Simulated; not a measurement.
# Ge8O16, PBE +U: a self-consistent calculation at fixed positions

Program: an electronic-structure code (development build), plane waves with its own PAW datasets. The cell is a crystal's, with a point defect. It was generated, and needn't be a real material.

## Input

Lengths are in Å, energies in eV and positions fractional. Keys for the starting density, mixing and convergence are left out.

```yaml
crystal:
  lattice:
    - [4.45829082, 4.45829082, 0.0]
    - [-4.45829082, 4.45829082, 0.0]
    - [0.0, 0.0, 5.88494389]
  atoms:
    - { symbol: Ge, position: [0.0, 0.011229596, 0.014323464] }
    - { symbol: Ge, position: [0.0, 0.011229596, 0.485676536] }
    - { symbol: Ge, position: [0.5, 0.5, 0.0] }
    - { symbol: Ge, position: [0.5, 0.5, 0.5] }
    - { symbol: Ge, position: [0.5, 0.0, 0.25] }
    - { symbol: Ge, position: [0.5, 0.0, 0.75] }
    - { symbol: Ge, position: [0.0, 0.5, 0.25] }
    - { symbol: Ge, position: [0.0, 0.482540315, 0.75] }
    - { symbol: O, position: [0.304, 0.0, 0.0] }
    - { symbol: O, position: [0.304, 0.0, 0.5] }
    - { symbol: O, position: [0.804, 0.5, 0.0] }
    - { symbol: O, position: [0.804, 0.5, 0.5] }
    - { symbol: O, position: [0.696, 0.0, 0.0] }
    - { symbol: O, position: [0.696, 0.0, 0.5] }
    - { symbol: O, position: [0.196, 0.5, 0.0] }
    - { symbol: O, position: [0.196, 0.5, 0.5] }
    - { symbol: O, position: [0.5, 0.696, 0.25] }
    - { symbol: O, position: [0.5, 0.696, 0.75] }
    - { symbol: O, position: [0.0, 0.196, 0.25] }
    - { symbol: O, position: [0.0, 0.196, 0.75] }
    - { symbol: O, position: [0.5, 0.304, 0.25] }
    - { symbol: O, position: [0.5, 0.304, 0.75] }
    - { symbol: O, position: [0.0, 0.804, 0.25] }
    - { symbol: O, position: [0.0, 0.804, 0.75], spin: 1.0 }
kpoints:
  mp_grid: { grid: [3, 3, 3], shift: [0.5, 0.5, 0.5] }
magnetization:
  spin_polarized: true
scf:
  occupations: { method: gaussian, width: 0.0453 }
hamiltonian:
  pseudopotentials: { kind: paw }
  xc: pbe
  hubbard:
    projectors: all-electron-ortho-atomic
    sites: [{ species: O, l: p, u_eff: 8.62 }]
basis:
  ecutwfc: 420
total_charge: 1
```

## Result

- Free energy: -43393.2921 eV per cell, -1808.0538 eV per atom (its zero depends on the PAW datasets)
- Energy extrapolated to zero smearing: -43393.2921 eV per cell
- Valence electrons: 207
- k-points at the start of the run: 8
- Spin: collinear

Electrons near each atom are the smooth valence density's integral over a sphere (radii in Å: Ge 1.40, O 0.95). The spheres may overlap, only waves up to 11 Å⁻¹ are summed, and the values aren't ionic charges. The spin moments are the program's own, from other spheres that don't overlap.

| Atom | Electrons | Spin moment, μB |
|---|---|---|
| Ge 1 | 14.01 | 0.00 |
| Ge 2 | 14.01 | 0.00 |
| Ge 3 | 13.91 | 0.00 |
| Ge 4 | 13.91 | 0.00 |
| Ge 5 | 13.90 | 0.00 |
| Ge 6 | 13.92 | 0.00 |
| Ge 7 | 13.91 | 0.00 |
| Ge 8 | 14.01 | 0.00 |
| O 9 | 5.87 | 0.01 |
| O 10 | 5.87 | 0.01 |
| O 11 | 5.86 | 0.00 |
| O 12 | 5.86 | 0.00 |
| O 13 | 5.87 | 0.01 |
| O 14 | 5.87 | 0.01 |
| O 15 | 5.86 | 0.00 |
| O 16 | 5.86 | 0.00 |
| O 17 | 5.87 | 0.00 |
| O 18 | 5.87 | 0.00 |
| O 19 | 5.96 | 0.00 |
| O 20 | 5.90 | 0.00 |
| O 21 | 5.87 | 0.00 |
| O 22 | 5.87 | 0.00 |
| O 23 | 5.87 | 0.00 |
| O 24 | 5.53 | 0.84 |

Long-wave Fourier components of the smooth valence density, as its integral over the cell times exp(-iG·r), in electrons:

| h k l | d, Å | Re | Im |
|---|---|---|---|
| 0 1 0 | 6.305 | -0.12 | -3.24 |
| 1 0 0 | 6.305 | -0.30 | 0.00 |
| 0 0 1 | 5.885 | 0.00 | -2.41 |
| 1 1 0 | 4.458 | -0.08 | -2.98 |
| 1 -1 0 | 4.458 | -0.08 | 2.98 |
| 0 1 1 | 4.302 | 1.39 | -2.02 |
| 0 1 -1 | 4.302 | -1.39 | 2.02 |
| 1 0 1 | 4.302 | 0.00 | -2.23 |
| 1 0 -1 | 4.302 | 0.00 | 2.23 |
| 1 1 1 | 3.554 | 1.26 | -1.88 |
| 1 1 -1 | 3.554 | -1.26 | 1.88 |
| 1 -1 1 | 3.554 | -1.26 | -1.88 |
| 1 -1 -1 | 3.554 | 1.26 | 1.88 |
| 0 2 0 | 3.152 | 84.7 | -0.83 |

This state isn't known to be the ground state.
